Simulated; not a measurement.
# Mn2O2, PBE +U: a self-consistent calculation at fixed positions

Program: an electronic-structure code (development build), plane waves with its own PAW datasets. The cell is a known structure type with other elements put in, at an estimated volume. It was generated, and needn't be a real material.

## Input

Lengths are in Å, energies in eV and positions fractional. Keys for the starting density, mixing and convergence are left out.

```yaml
crystal:
  lattice:
    - [4.42375224, 2.21187612, 2.21187612]
    - [2.21187612, 4.42375224, 2.21187612]
    - [2.21187612, 2.21187612, 4.42375224]
  atoms:
    - { symbol: Mn, position: [0.0, 0.0, 0.0], spin: 5.0 }
    - { symbol: Mn, position: [0.5, 0.5, 0.5], spin: -5.0 }
    - { symbol: O, position: [0.25, 0.25, 0.25] }
    - { symbol: O, position: [0.75, 0.75, 0.75] }
kpoints:
  mp_grid: { grid: [7, 7, 7], shift: [0.5, 0.5, 0.5] }
magnetization:
  spin_polarized: true
scf:
  occupations: { method: fermi_dirac, width: 0.032 }
hamiltonian:
  pseudopotentials: { kind: paw }
  xc: pbe
  hubbard:
    projectors: all-electron-ortho-atomic
    sites: [{ species: Mn, l: d, u_eff: 3.86 }]
basis:
  ecutwfc: 420
```

## Result

- Free energy: -8931.1976 eV per cell, -2232.7994 eV per atom (its zero depends on the PAW datasets)
- Energy extrapolated to zero smearing: -8931.1976 eV per cell
- Valence electrons: 42
- k-points at the start of the run: 44
- Spin: collinear
- Total spin moment of the cell: about 0.0 μB

Electrons near each atom are the smooth valence density's integral over a sphere (radii in Å: Mn 1.40, O 0.95). The spheres may overlap, only waves up to 11 Å⁻¹ are summed, and the values aren't ionic charges. The spin moments are the program's own, from other spheres that don't overlap.

| Atom | Electrons | Spin moment, μB |
|---|---|---|
| Mn 1 | 14.20 | 4.22 |
| Mn 2 | 14.20 | -4.22 |
| O 3 | 5.70 | 0.00 |
| O 4 | 5.70 | 0.00 |

Long-wave Fourier components of the smooth valence density, as its integral over the cell times exp(-iG·r), in electrons:

| h k l | d, Å | Re | Im |
|---|---|---|---|
| 0 1 1 | 2.554 | 10.7 | 0.00 |
| 1 0 1 | 2.554 | 10.7 | 0.00 |
| 1 1 0 | 2.554 | 10.7 | 0.00 |
| 2 2 2 | 2.554 | 10.7 | 0.00 |
| 1 2 1 | 2.212 | 23.6 | 0.00 |
| 2 1 1 | 2.212 | 23.6 | 0.00 |
| 1 1 2 | 2.212 | 23.6 | 0.00 |
| 3 3 2 | 1.564 | 15.2 | 0.00 |
| 0 1 -1 | 1.564 | 15.2 | 0.00 |
| 1 0 -1 | 1.564 | 15.2 | 0.00 |
| 1 -1 0 | 1.564 | 15.2 | 0.00 |
| 2 3 3 | 1.564 | 15.2 | 0.00 |
| 3 2 3 | 1.564 | 15.2 | 0.00 |
| 3 2 1 | 1.334 | 6.05 | 0.00 |

This state isn't known to be the ground state.
